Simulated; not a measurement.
# Zn2F12Sn2, a composed functional: a self-consistent calculation at fixed positions

Program: an electronic-structure code (development build), plane waves with its own PAW datasets. The cell is a slab in vacuum. It was generated, and needn't be a real material.

## Input

Lengths are in Å, energies in eV and positions fractional. Keys for the starting density, mixing and convergence are left out.

```yaml
crystal:
  lattice:
    - [5.548021, 0.0, 0.0]
    - [2.438888, -4.683788, 0.0]
    - [0.0, 0.0, 16.238019]
  atoms:
    - { symbol: Zn, position: [0.511263, 0.484862, 0.012066] }
    - { symbol: Zn, position: [0.182721, 0.120411, 0.281732] }
    - { symbol: F, position: [0.955226, 0.646519, 0.261908] }
    - { symbol: F, position: [0.669615, 0.275306, 0.528263] }
    - { symbol: F, position: [0.081914, 0.973, 0.149272] }
    - { symbol: F, position: [0.789434, 0.621497, 0.420835] }
    - { symbol: F, position: [0.133825, 0.455759, 0.094474] }
    - { symbol: F, position: [0.849378, 0.090012, 0.362494] }
    - { symbol: F, position: [0.705585, 0.000806, 0.030866] }
    - { symbol: F, position: [0.414472, 0.616403, 0.302466] }
    - { symbol: F, position: [0.59418, 0.62764, 0.140607] }
    - { symbol: F, position: [0.300979, 0.260335, 0.406084] }
    - { symbol: F, position: [0.534788, 0.171942, 0.195706] }
    - { symbol: F, position: [0.246198, 0.782329, 0.463587] }
    - { symbol: Sn, position: [0.856933, 0.791526, 0.14345] }
    - { symbol: Sn, position: [0.543179, 0.449252, 0.413655] }
kpoints:
  mp_grid: { grid: [4, 4, 1], shift: [0.5, 0.5, 0.0] }
magnetization:
  spin_polarized: false
scf:
  occupations: { method: gaussian, width: 0.0546 }
  lower_state_search: "off"
hamiltonian:
  pseudopotentials: { kind: paw }
  xc: { exchange: { slater: 0.3, rpw86: 0.7 }, correlation: pbesol }
basis:
  ecutwfc: 420
```

## Result

- Free energy: -28327.7781 eV per cell, -1770.4861 eV per atom (its zero depends on the PAW datasets)
- Energy extrapolated to zero smearing: -28327.7577 eV per cell
- Valence electrons: 136
- k-points at the start of the run: 8
- Spin: not polarised

Electrons near each atom are the smooth valence density's integral over a sphere (radii in Å: Zn 1.40, F 0.96, Sn 1.40). The spheres may overlap, only waves up to 11 Å⁻¹ are summed, and the values aren't ionic charges.

| Atom | Electrons |
|---|---|
| Zn 1 | 10.56 |
| Zn 2 | 10.45 |
| F 3 | 6.63 |
| F 4 | 6.55 |
| F 5 | 6.71 |
| F 6 | 6.61 |
| F 7 | 6.69 |
| F 8 | 6.62 |
| F 9 | 6.63 |
| F 10 | 6.67 |
| F 11 | 6.64 |
| F 12 | 6.63 |
| F 13 | 6.61 |
| F 14 | 6.61 |
| Sn 15 | 12.80 |
| Sn 16 | 12.77 |

Long-wave Fourier components of the smooth valence density, as the integral over the cell of the density times exp(-iG·r), in electrons:

| h k l | d, Å | Re | Im |
|---|---|---|---|
| 0 0 1 | 16.238 | -3.46 | -79.2 |
| 0 0 2 | 8.119 | 9.54 | -0.54 |
| 0 0 3 | 5.413 | -4.57 | -28.7 |
| 1 0 0 | 4.921 | -12.0 | 9.18 |
| 1 0 1 | 4.709 | 2.72 | 2.43 |
| 1 0 -1 | 4.709 | 4.76 | 9.55 |
| 0 1 0 | 4.684 | -12.7 | 1.37 |
| 1 1 0 | 4.622 | 17.0 | 12.1 |
| 0 1 1 | 4.500 | 9.67 | 12.1 |
| 0 1 -1 | 4.500 | -0.73 | 10.6 |
| 1 1 1 | 4.446 | -8.86 | 12.2 |
| 1 1 -1 | 4.446 | -15.9 | 9.61 |
| 1 0 2 | 4.208 | -9.92 | 2.51 |
| 1 0 -2 | 4.208 | -29.2 | 20.8 |

This state isn't known to be the ground state.
